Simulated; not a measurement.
# Cr6N6, PBE: a self-consistent calculation at fixed positions

Program: an electronic-structure code (development build), plane waves with its own PAW datasets. The cell is a slab in vacuum. It was generated, and needn't be a real material.

## Input

Lengths are in Å, energies in eV and positions fractional. Keys for the starting density, mixing and convergence are left out.

```yaml
crystal:
  lattice:
    - [2.970332, 0.0, 0.0]
    - [1.487703, 2.572633, 0.0]
    - [0.0, 0.0, 27.109506]
  atoms:
    - { symbol: Cr, position: [0.249795, 0.249443, 0.066941] }
    - { symbol: Cr, position: [0.589902, 0.567368, 0.15546] }
    - { symbol: Cr, position: [0.92777, 0.902007, 0.247983] }
    - { symbol: Cr, position: [0.285927, 0.214938, 0.333692] }
    - { symbol: Cr, position: [0.576893, 0.591944, 0.423147] }
    - { symbol: Cr, position: [0.951407, 0.901234, 0.516549] }
    - { symbol: "N", position: [0.565872, 0.58059, 0.021431] }
    - { symbol: "N", position: [0.922176, 0.906875, 0.11303] }
    - { symbol: "N", position: [0.248489, 0.234464, 0.201629] }
    - { symbol: "N", position: [0.571693, 0.602645, 0.289938] }
    - { symbol: "N", position: [0.942076, 0.907959, 0.382518] }
    - { symbol: "N", position: [0.273378, 0.227657, 0.473257] }
kpoints:
  mp_grid: { grid: [7, 7, 1], shift: [0.0, 0.0, 0.0] }
magnetization:
  spin_polarized: false
scf:
  occupations: { method: fermi_dirac, width: 0.0311 }
  lower_state_search: "off"
hamiltonian:
  pseudopotentials: { kind: paw }
  xc: pbe
basis:
  ecutwfc: 420
```

## Result

- Free energy: -22568.4733 eV per cell, -1880.7061 eV per atom (its zero depends on the PAW datasets)
- Energy extrapolated to zero smearing: -22568.4351 eV per cell
- Valence electrons: 114
- k-points at the start of the run: 25
- Spin: not polarised

Electrons near each atom are the smooth valence density's integral over a sphere (radii in Å: Cr 1.40, N 1.02). The spheres may overlap, only waves up to 11 Å⁻¹ are summed, and the values aren't ionic charges.

| Atom | Electrons |
|---|---|
| Cr 1 | 13.71 |
| Cr 2 | 13.91 |
| Cr 3 | 13.96 |
| Cr 4 | 13.85 |
| Cr 5 | 13.88 |
| Cr 6 | 13.35 |
| N 7 | 4.50 |
| N 8 | 4.94 |
| N 9 | 4.89 |
| N 10 | 4.99 |
| N 11 | 4.94 |
| N 12 | 4.85 |

Long-wave Fourier components of the smooth valence density, as its integral over the cell times exp(-iG·r), in electrons:

| h k l | d, Å | Re | Im |
|---|---|---|---|
| 0 0 1 | 27.110 | -12.1 | -65.8 |
| 0 0 2 | 13.555 | 6.95 | -2.96 |
| 0 0 3 | 9.037 | -10.3 | -16.9 |
| 0 0 4 | 6.777 | 5.58 | -6.84 |
| 0 0 5 | 5.422 | -10.2 | -5.58 |
| 0 0 6 | 4.518 | 2.35 | -6.40 |
| 0 0 7 | 3.873 | -4.87 | 1.19 |
| 0 0 8 | 3.389 | -0.25 | -11.9 |
| 0 0 9 | 3.012 | -7.01 | 4.12 |
| 0 0 10 | 2.711 | -10.6 | -12.1 |
| 1 1 0 | 2.574 | 1.37 | -0.56 |
| 0 1 0 | 2.573 | 1.57 | 1.75 |
| 1 0 0 | 2.571 | -1.27 | -2.95 |
| 1 1 1 | 2.562 | -8.51 | -4.38 |

This state isn't known to be the ground state.
